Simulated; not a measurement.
# B12, r2SCAN: a self-consistent calculation at fixed positions

Program: an electronic-structure code (development build), plane waves with its own PAW datasets. The cell matches entry 9011036 of the Crystallography Open Database, at 1.021 times its volume per atom.

## Input

Lengths are in Å, energies in eV and positions fractional. Keys for the starting density, mixing and convergence are left out.

```yaml
crystal:
  lattice:
    - [2.47108007, 1.4266812, 4.21815583]
    - [-2.47108007, 1.4266812, 4.21815583]
    - [0.0, -2.8533624, 4.21815583]
  atoms:
    - { symbol: B, position: [0.0104, 0.6573, 0.0104] }
    - { symbol: B, position: [0.0104, 0.0104, 0.6573] }
    - { symbol: B, position: [0.6573, 0.0104, 0.0104] }
    - { symbol: B, position: [0.9896, 0.3427, 0.9896] }
    - { symbol: B, position: [0.3427, 0.9896, 0.9896] }
    - { symbol: B, position: [0.9896, 0.9896, 0.3427] }
    - { symbol: B, position: [0.2206, 0.6323, 0.2206] }
    - { symbol: B, position: [0.2206, 0.2206, 0.6323] }
    - { symbol: B, position: [0.6323, 0.2206, 0.2206] }
    - { symbol: B, position: [0.7794, 0.3677, 0.7794] }
    - { symbol: B, position: [0.3677, 0.7794, 0.7794] }
    - { symbol: B, position: [0.7794, 0.7794, 0.3677] }
kpoints:
  mp_grid: { grid: [5, 5, 5], shift: [0.5, 0.5, 0.5] }
magnetization:
  spin_polarized: false
scf:
  occupations: { method: cold, width: 0.1044 }
  lower_state_search: "off"
hamiltonian:
  pseudopotentials: { kind: paw }
  xc: r2scan
basis:
  ecutwfc: 500
```

## Result

- Free energy: -1878.5513 eV per cell, -156.5459 eV per atom (its zero depends on the PAW datasets)
- Energy extrapolated to zero smearing: -1878.5513 eV per cell
- Valence electrons: 36
- k-points at the start of the run: 19
- Spin: not polarised

Electrons near each atom are the smooth valence density's integral over a sphere (radii in Å: B 1.15). The spheres may overlap, only waves up to 11 Å⁻¹ are summed, and the values aren't ionic charges.

| Atom | Electrons |
|---|---|
| B 1 | 3.64 |
| B 2 | 3.64 |
| B 3 | 3.64 |
| B 4 | 3.64 |
| B 5 | 3.64 |
| B 6 | 3.64 |
| B 7 | 3.39 |
| B 8 | 3.39 |
| B 9 | 3.39 |
| B 10 | 3.39 |
| B 11 | 3.39 |
| B 12 | 3.39 |

Long-wave Fourier components of the smooth valence density, as its integral over the cell times exp(-iG·r), in electrons:

| h k l | d, Å | Re | Im |
|---|---|---|---|
| 1 1 1 | 4.218 | 5.15 | 0.00 |
| 0 1 0 | 4.054 | 4.68 | 0.00 |
| 1 0 0 | 4.054 | 4.68 | 0.00 |
| 0 0 1 | 4.054 | 4.68 | 0.00 |
| 1 1 0 | 3.545 | 0.92 | 0.00 |
| 0 1 1 | 3.545 | 0.92 | 0.00 |
| 1 0 1 | 3.545 | 0.92 | 0.00 |
| 1 2 1 | 2.544 | -4.28 | 0.00 |
| 2 1 1 | 2.544 | -4.28 | 0.00 |
| 1 1 2 | 2.544 | -4.28 | 0.00 |
| 1 -1 0 | 2.471 | -1.95 | 0.00 |
| 0 1 -1 | 2.471 | -1.95 | 0.00 |
| 1 0 -1 | 2.471 | -1.95 | 0.00 |
| 2 2 1 | 2.179 | -1.07 | 0.00 |

This state isn't known to be the ground state.
